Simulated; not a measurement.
# S8Tm4Cu4, PBE: a self-consistent calculation at fixed positions

Program: an electronic-structure code (development build), plane waves with its own PAW datasets. The cell is a known structure type with other elements put in, at an estimated volume. It was generated, and needn't be a real material.

## Input

Lengths are in Å, energies in eV and positions fractional. Keys for the starting density, mixing and convergence are left out.

```yaml
crystal:
  lattice:
    - [13.328275, 0.0, 0.0]
    - [0.0, 3.963233, 0.0]
    - [0.0, 0.0, 6.326132]
  atoms:
    - { symbol: S, position: [0.4614, 0.25, 0.7631] }
    - { symbol: S, position: [0.0386, 0.75, 0.2631] }
    - { symbol: S, position: [0.9614, 0.25, 0.7369] }
    - { symbol: S, position: [0.5386, 0.75, 0.2369] }
    - { symbol: S, position: [0.2904, 0.25, 0.2282] }
    - { symbol: S, position: [0.2096, 0.75, 0.7282] }
    - { symbol: S, position: [0.7904, 0.25, 0.2718] }
    - { symbol: S, position: [0.7096, 0.75, 0.7718] }
    - { symbol: Tm, position: [0.13486, 0.25, 0.49455], spin: 2.0 }
    - { symbol: Tm, position: [0.36514, 0.75, 0.99455], spin: 2.0 }
    - { symbol: Tm, position: [0.63486, 0.25, 0.00545], spin: -2.0 }
    - { symbol: Tm, position: [0.86514, 0.75, 0.50545], spin: -2.0 }
    - { symbol: Cu, position: [0.4443, 0.25, 0.3944], spin: -1.0 }
    - { symbol: Cu, position: [0.0557, 0.75, 0.8944], spin: -1.0 }
    - { symbol: Cu, position: [0.9443, 0.25, 0.1056], spin: 1.0 }
    - { symbol: Cu, position: [0.5557, 0.75, 0.6056], spin: 1.0 }
kpoints:
  mp_grid: { grid: [2, 5, 3], shift: [0.0, 0.0, 0.0] }
magnetization:
  spin_polarized: true
scf:
  occupations: { method: fermi_dirac }
hamiltonian:
  pseudopotentials: { kind: paw }
  xc: pbe
basis:
  ecutwfc: 420
```

## Result

- Free energy: -85383.4248 eV per cell, -5336.4640 eV per atom (its zero depends on the PAW datasets)
- Energy extrapolated to zero smearing: -85382.9876 eV per cell
- Valence electrons: 216
- k-points at the start of the run: 12
- Spin: collinear

Electrons near each atom are the smooth valence density's integral over a sphere (radii in Å: S 1.32, Tm 1.40, Cu 1.40). The spheres may overlap, only waves up to 11 Å⁻¹ are summed, and the values aren't ionic charges. The spin moments are the program's own, from other spheres that don't overlap.

| Atom | Electrons | Spin moment, μB |
|---|---|---|
| S 1 | 5.42 | 0.01 |
| S 2 | 5.42 | 0.01 |
| S 3 | 5.42 | -0.01 |
| S 4 | 5.42 | -0.01 |
| S 5 | 5.44 | 0.03 |
| S 6 | 5.44 | 0.03 |
| S 7 | 5.44 | -0.03 |
| S 8 | 5.44 | -0.03 |
| Tm 9 | 20.81 | 1.58 |
| Tm 10 | 20.81 | 1.58 |
| Tm 11 | 20.81 | -1.58 |
| Tm 12 | 20.81 | -1.58 |
| Cu 13 | 18.46 | 0.01 |
| Cu 14 | 18.46 | 0.01 |
| Cu 15 | 18.46 | -0.01 |
| Cu 16 | 18.46 | -0.01 |

Long-wave Fourier components of the smooth valence density, as the integral over the cell of the density times exp(-iG·r), in electrons:

| h k l | d, Å | Re | Im |
|---|---|---|---|
| 2 0 0 | 6.664 | 44.2 | 0.00 |
| 1 0 1 | 5.715 | -3.80 | 0.00 |
| 1 0 -1 | 5.715 | -3.80 | 0.00 |
| 2 0 1 | 4.588 | 24.4 | 0.00 |
| 2 0 -1 | 4.588 | -24.4 | 0.00 |
| 3 0 1 | 3.636 | 81.9 | 0.00 |
| 3 0 -1 | 3.636 | 81.9 | 0.00 |
| 2 1 0 | 3.406 | -14.8 | 0.00 |
| 2 -1 0 | 3.406 | 14.8 | 0.00 |
| 0 1 1 | 3.359 | -39.7 | 0.00 |
| 0 1 -1 | 3.359 | 39.7 | 0.00 |
| 4 0 0 | 3.332 | -40.4 | 0.00 |
| 1 1 1 | 3.257 | 63.5 | 0.00 |
| 1 1 -1 | 3.257 | 63.5 | 0.00 |

This state isn't known to be the ground state. An open f shell has many self-consistent states, and a run often ends in a higher one.
